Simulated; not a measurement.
# O4K2F2S2, PBE: a self-consistent calculation at fixed positions

Program: an electronic-structure code (development build), plane waves with its own PAW datasets. The cell matches entry 1521393 of the Crystallography Open Database, at 1.001 times its volume per atom.

## Input

Lengths are in Å, energies in eV and positions fractional. Keys for the starting density, mixing and convergence are left out.

```yaml
crystal:
  lattice:
    - [6.963969, 0.0, 0.0]
    - [0.0, 5.664602, 0.0]
    - [-1.418911, 0.0, 4.438015]
  atoms:
    - { symbol: O, position: [0.6891, 0.0363, 0.3323] }
    - { symbol: O, position: [0.3109, 0.5363, 0.6677] }
    - { symbol: O, position: [0.3109, 0.9637, 0.6677] }
    - { symbol: O, position: [0.6891, 0.4637, 0.3323] }
    - { symbol: K, position: [0.2894, 0.25, 0.1517] }
    - { symbol: K, position: [0.7106, 0.75, 0.8483] }
    - { symbol: F, position: [0.8814, 0.25, 0.7818] }
    - { symbol: F, position: [0.1186, 0.75, 0.2182] }
    - { symbol: S, position: [0.8278, 0.25, 0.4245] }
    - { symbol: S, position: [0.1722, 0.75, 0.5755] }
kpoints:
  mp_grid: { grid: [3, 3, 4], shift: [0.5, 0.5, 0.5] }
magnetization:
  spin_polarized: false
scf:
  occupations: { method: fermi_dirac, width: 0.0115 }
  lower_state_search: "off"
hamiltonian:
  pseudopotentials: { kind: paw }
  xc: pbe
basis:
  ecutwfc: 420
```

## Result

- Free energy: -8767.9061 eV per cell, -876.7906 eV per atom (its zero depends on the PAW datasets)
- Energy extrapolated to zero smearing: -8767.9061 eV per cell
- Valence electrons: 68
- k-points at the start of the run: 12
- Spin: not polarised

Electrons near each atom are the smooth valence density's integral over a sphere (radii in Å: O 0.95, K 1.40, F 0.96, S 1.32). The spheres may overlap, only waves up to 11 Å⁻¹ are summed, and the values aren't ionic charges.

| Atom | Electrons |
|---|---|
| O 1 | 5.83 |
| O 2 | 5.83 |
| O 3 | 5.83 |
| O 4 | 5.83 |
| K 5 | 7.82 |
| K 6 | 7.82 |
| F 7 | 6.82 |
| F 8 | 6.82 |
| S 9 | 7.97 |
| S 10 | 7.97 |

Long-wave Fourier components of the smooth valence density, as its integral over the cell times exp(-iG·r), in electrons:

| h k l | d, Å | Re | Im |
|---|---|---|---|
| 1 0 0 | 6.633 | 1.93 | 0.00 |
| 0 0 1 | 4.438 | -7.26 | 0.00 |
| 1 0 -1 | 4.351 | -1.02 | 0.00 |
| 1 1 0 | 4.308 | 6.54 | 0.00 |
| 1 -1 0 | 4.308 | -6.54 | 0.00 |
| 0 1 1 | 3.494 | -4.65 | 0.00 |
| 0 1 -1 | 3.494 | 4.65 | 0.00 |
| 1 1 -1 | 3.451 | -21.9 | 0.00 |
| 1 -1 -1 | 3.451 | 21.9 | 0.00 |
| 2 0 0 | 3.317 | -25.3 | 0.00 |
| 1 0 1 | 3.258 | 2.66 | 0.00 |
| 2 0 -1 | 3.158 | 19.4 | 0.00 |
| 2 1 0 | 2.862 | 15.9 | 0.00 |
| 2 -1 0 | 2.862 | -15.9 | 0.00 |

This state isn't known to be the ground state.
